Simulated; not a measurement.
# Te6Mo6Ag, r2SCAN: a self-consistent calculation at fixed positions

Program: an electronic-structure code (development build), plane waves with its own PAW datasets. The cell is strained, with displaced atoms. It was generated, and needn't be a real material.

## Input

Lengths are in Å, energies in eV and positions fractional. Keys for the starting density, mixing and convergence are left out.

```yaml
crystal:
  lattice:
    - [0.020148, 4.456284, -0.038253]
    - [8.621013, -2.189802, 0.218389]
    - [4.160899, 0.086071, -7.689118]
  atoms:
    - { symbol: Te, position: [0.873719, 0.765692, 0.64729] }
    - { symbol: Te, position: [0.105782, 0.225236, 0.361791] }
    - { symbol: Mo, position: [0.717518, 0.432531, 0.696191] }
    - { symbol: Mo, position: [0.283518, 0.561529, 0.314443] }
    - { symbol: Ag, position: [0.989089, 0.003696, 0.991621] }
    - { symbol: Mo, position: [0.840619, 0.692903, 0.383976] }
    - { symbol: Mo, position: [0.160085, 0.302671, 0.62539] }
    - { symbol: Te, position: [0.811995, 0.635494, 0.097644] }
    - { symbol: Te, position: [0.172305, 0.360409, 0.903154] }
    - { symbol: Te, position: [0.522783, 0.0725, 0.7444] }
    - { symbol: Te, position: [0.460948, 0.921906, 0.262173] }
    - { symbol: Mo, position: [0.692331, 0.37153, 0.433453] }
    - { symbol: Mo, position: [0.309796, 0.620937, 0.579295] }
kpoints:
  mp_grid: { grid: [4, 3, 3], shift: [0.5, 0.5, 0.5] }
magnetization:
  spin_polarized: false
scf:
  occupations: { method: fermi_dirac }
  lower_state_search: "off"
hamiltonian:
  pseudopotentials: { kind: paw }
  xc: r2scan
basis:
  ecutwfc: 500
```

## Result

- Free energy: -79380.7271 eV per cell, -6106.2098 eV per atom (its zero depends on the PAW datasets)
- Energy extrapolated to zero smearing: -79380.6605 eV per cell
- Valence electrons: 199
- k-points at the start of the run: 18
- Spin: not polarised

Electrons near each atom are the smooth valence density's integral over a sphere (radii in Å: Te 1.40, Mo 1.40, Ag 1.40). The spheres may overlap, only waves up to 11 Å⁻¹ are summed, and the values aren't ionic charges.

| Atom | Electrons |
|---|---|
| Te 1 | 14.33 |
| Te 2 | 14.30 |
| Mo 3 | 13.07 |
| Mo 4 | 13.03 |
| Ag 5 | 18.03 |
| Mo 6 | 13.07 |
| Mo 7 | 13.12 |
| Te 8 | 14.28 |
| Te 9 | 14.34 |
| Te 10 | 14.23 |
| Te 11 | 14.21 |
| Mo 12 | 13.08 |
| Mo 13 | 13.10 |

Long-wave Fourier components of the smooth valence density, as its integral over the cell times exp(-iG·r), in electrons:

| h k l | d, Å | Re | Im |
|---|---|---|---|
| 0 0 1 | 7.782 | -28.6 | 3.18 |
| 0 1 0 | 7.686 | -21.4 | -1.07 |
| 0 1 1 | 7.410 | 50.0 | -0.29 |
| 0 1 -1 | 4.533 | 7.51 | -0.16 |
| 0 1 2 | 4.364 | 18.5 | 1.61 |
| 0 2 1 | 4.313 | 19.4 | 0.25 |
| 1 -1 0 | 4.280 | 20.5 | 1.79 |
| 1 0 0 | 4.279 | 19.2 | 1.53 |
| 1 0 1 | 4.000 | 10.6 | 1.64 |
| 1 -1 -1 | 3.937 | 7.37 | -0.41 |
| 0 0 2 | 3.891 | -6.23 | 2.64 |
| 0 2 0 | 3.843 | 1.26 | -1.45 |
| 0 2 2 | 3.705 | -15.6 | 0.63 |
| 1 -1 1 | 3.587 | 17.1 | 1.89 |

This state isn't known to be the ground state.
